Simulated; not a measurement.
# Sc2Ga2Ni4, PBE +U with spin-orbit coupling: a self-consistent calculation at fixed positions

Program: an electronic-structure code (development build), plane waves with its own PAW datasets. The cell is strained, with displaced atoms. It was generated, and needn't be a real material.

## Input

Lengths are in Å, energies in eV and positions fractional. Keys for the starting density, mixing and convergence are left out.

```yaml
crystal:
  lattice:
    - [-3.082764, 0.01859, 3.069365]
    - [3.071514, -0.103926, 3.058115]
    - [-0.122517, 5.867426, -0.085336]
  atoms:
    - { symbol: Sc, position: [0.003797, 0.001232, 0.504897] }
    - { symbol: Sc, position: [0.504095, 0.491632, 0.001781] }
    - { symbol: Ga, position: [0.023843, 0.010642, 0.013245] }
    - { symbol: Ga, position: [0.500834, 0.507503, 0.516942] }
    - { symbol: Ni, position: [0.9519, 0.50105, 0.253485], spin: 2, spin_axis: [-0.02087, 0.99968, -0.01454] }
    - { symbol: Ni, position: [0.47761, 0.0143, 0.741143], spin: 2, spin_axis: [-0.02087, 0.99968, -0.01454] }
    - { symbol: Ni, position: [0.020271, 0.511968, 0.751914], spin: 2, spin_axis: [-0.02087, 0.99968, -0.01454] }
    - { symbol: Ni, position: [0.494217, 0.025757, 0.260493], spin: 2, spin_axis: [-0.02087, 0.99968, -0.01454] }
kpoints:
  mp_grid: { grid: [4, 4, 3], shift: [0.5, 0.5, 0.0] }
magnetization:
  noncollinear: true
  spin_orbit: true
scf:
  occupations: { method: fermi_dirac }
hamiltonian:
  pseudopotentials: { kind: paw_fr }
  xc: pbe
  hubbard:
    projectors: all-electron-ortho-atomic
    sites: [{ species: Ni, l: d, u_eff: 4.95 }]
basis:
  ecutwfc: 420
```

## Result

- Free energy: -35193.2817 eV per cell, -4399.1602 eV per atom (its zero depends on the PAW datasets)
- Energy extrapolated to zero smearing: -35193.2040 eV per cell
- Valence electrons: 120
- k-points at the start of the run: 48
- Spin: spinor wavefunctions, with every site's spin moment under 0.01 μB

Electrons near each atom are the smooth valence density's integral over a sphere (radii in Å: Sc 1.40, Ga 1.40, Ni 1.38). The spheres may overlap, only waves up to 11 Å⁻¹ are summed, and the values aren't ionic charges.

| Atom | Electrons |
|---|---|
| Sc 1 | 9.87 |
| Sc 2 | 9.81 |
| Ga 3 | 12.24 |
| Ga 4 | 12.31 |
| Ni 5 | 17.85 |
| Ni 6 | 17.87 |
| Ni 7 | 17.86 |
| Ni 8 | 17.84 |

Eigenvalues of the Hubbard occupation matrices (spin and orbital together):

- Ni 5 3d: 0.88 0.88 0.89 0.89 0.91 0.91 0.92 0.92 0.92 0.92
- Ni 6 3d: 0.88 0.88 0.89 0.89 0.91 0.91 0.92 0.92 0.92 0.92
- Ni 7 3d: 0.88 0.88 0.89 0.89 0.91 0.91 0.92 0.92 0.92 0.92
- Ni 8 3d: 0.88 0.88 0.89 0.89 0.91 0.91 0.92 0.92 0.92 0.92

Long-wave Fourier components of the smooth valence density, as the integral over the cell of the density times exp(-iG·r), in electrons:

| h k l | d, Å | Re | Im |
|---|---|---|---|
| 0 0 1 | 5.862 | -2.16 | 0.46 |
| 1 0 0 | 4.350 | -0.79 | -1.63 |
| 0 1 0 | 4.330 | -0.22 | -3.37 |
| 0 1 -1 | 3.567 | 5.79 | 0.18 |
| 1 0 1 | 3.508 | 14.5 | -2.00 |
| 1 0 -1 | 3.479 | -0.81 | -0.24 |
| 0 1 1 | 3.404 | 1.55 | -2.55 |
| 1 -1 0 | 3.075 | -22.9 | -10.4 |
| 1 1 0 | 3.063 | -23.4 | -2.73 |
| 0 0 2 | 2.931 | -24.1 | -2.72 |
| 1 -1 1 | 2.770 | -2.74 | -1.22 |
| 1 1 -1 | 2.747 | 5.81 | -0.94 |
| 1 1 1 | 2.683 | -2.71 | -1.07 |
| 1 -1 -1 | 2.679 | 5.94 | -0.78 |

This state isn't known to be the ground state.
